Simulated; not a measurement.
# PBO4, PBE: a self-consistent calculation at fixed positions

Program: an electronic-structure code (development build), plane waves with its own PAW datasets. The cell is strained, with displaced atoms. It was generated, and needn't be a real material.

## Input

Lengths are in Å, energies in eV and positions fractional. Keys for the starting density, mixing and convergence are left out.

```yaml
crystal:
  lattice:
    - [-0.002061, 4.330692, 0.026935]
    - [4.350915, -0.002061, -0.022681]
    - [2.191809, 2.143673, -3.371609]
  atoms:
    - { symbol: P, position: [0.030275, 0.002904, 0.994596] }
    - { symbol: B, position: [0.788876, 0.250594, 0.481942] }
    - { symbol: O, position: [0.388545, 0.300344, 0.715401] }
    - { symbol: O, position: [0.72204, 0.145199, 0.258108] }
    - { symbol: O, position: [0.899739, 0.983646, 0.739308] }
    - { symbol: O, position: [0.019245, 0.635713, 0.242371] }
kpoints:
  mp_grid: { grid: [5, 5, 5], shift: [0.5, 0.0, 0.0] }
magnetization:
  spin_polarized: false
scf:
  occupations: { method: fermi_dirac, width: 0.014 }
  lower_state_search: "off"
hamiltonian:
  pseudopotentials: { kind: paw }
  xc: pbe
basis:
  ecutwfc: 420
```

## Result

- Free energy: -3184.1680 eV per cell, -530.6947 eV per atom (its zero depends on the PAW datasets)
- Energy extrapolated to zero smearing: -3184.1680 eV per cell
- Valence electrons: 32
- k-points at the start of the run: 63
- Spin: not polarised

Electrons near each atom are the smooth valence density's integral over a sphere (radii in Å: P 1.39, B 1.15, O 0.95). The spheres may overlap, only waves up to 11 Å⁻¹ are summed, and the values aren't ionic charges.

| Atom | Electrons |
|---|---|
| P 1 | 9.87 |
| B 2 | 4.61 |
| O 3 | 5.97 |
| O 4 | 5.92 |
| O 5 | 6.02 |
| O 6 | 6.14 |

Long-wave Fourier components of the smooth valence density, as its integral over the cell times exp(-iG·r), in electrons:

| h k l | d, Å | Re | Im |
|---|---|---|---|
| 0 1 1 | 3.674 | 5.55 | 6.47 |
| 1 0 0 | 3.665 | 6.68 | 4.99 |
| 0 1 0 | 3.639 | 5.25 | -5.84 |
| 1 0 1 | 3.624 | 7.19 | -5.22 |
| 0 0 1 | 3.373 | -0.76 | -0.16 |
| 1 -1 0 | 3.071 | 0.86 | -1.04 |
| 1 1 1 | 3.068 | 0.27 | -0.04 |
| 1 -1 -1 | 2.289 | 1.19 | -12.4 |
| 1 1 0 | 2.271 | 2.93 | 11.1 |
| 1 1 2 | 2.268 | 1.18 | -10.4 |
| 1 -1 1 | 2.253 | -0.29 | 11.7 |
| 0 2 1 | 2.175 | -7.75 | 1.62 |
| 2 0 1 | 2.165 | -7.19 | 0.11 |
| 0 1 2 | 2.006 | -2.23 | 2.46 |

This state isn't known to be the ground state.
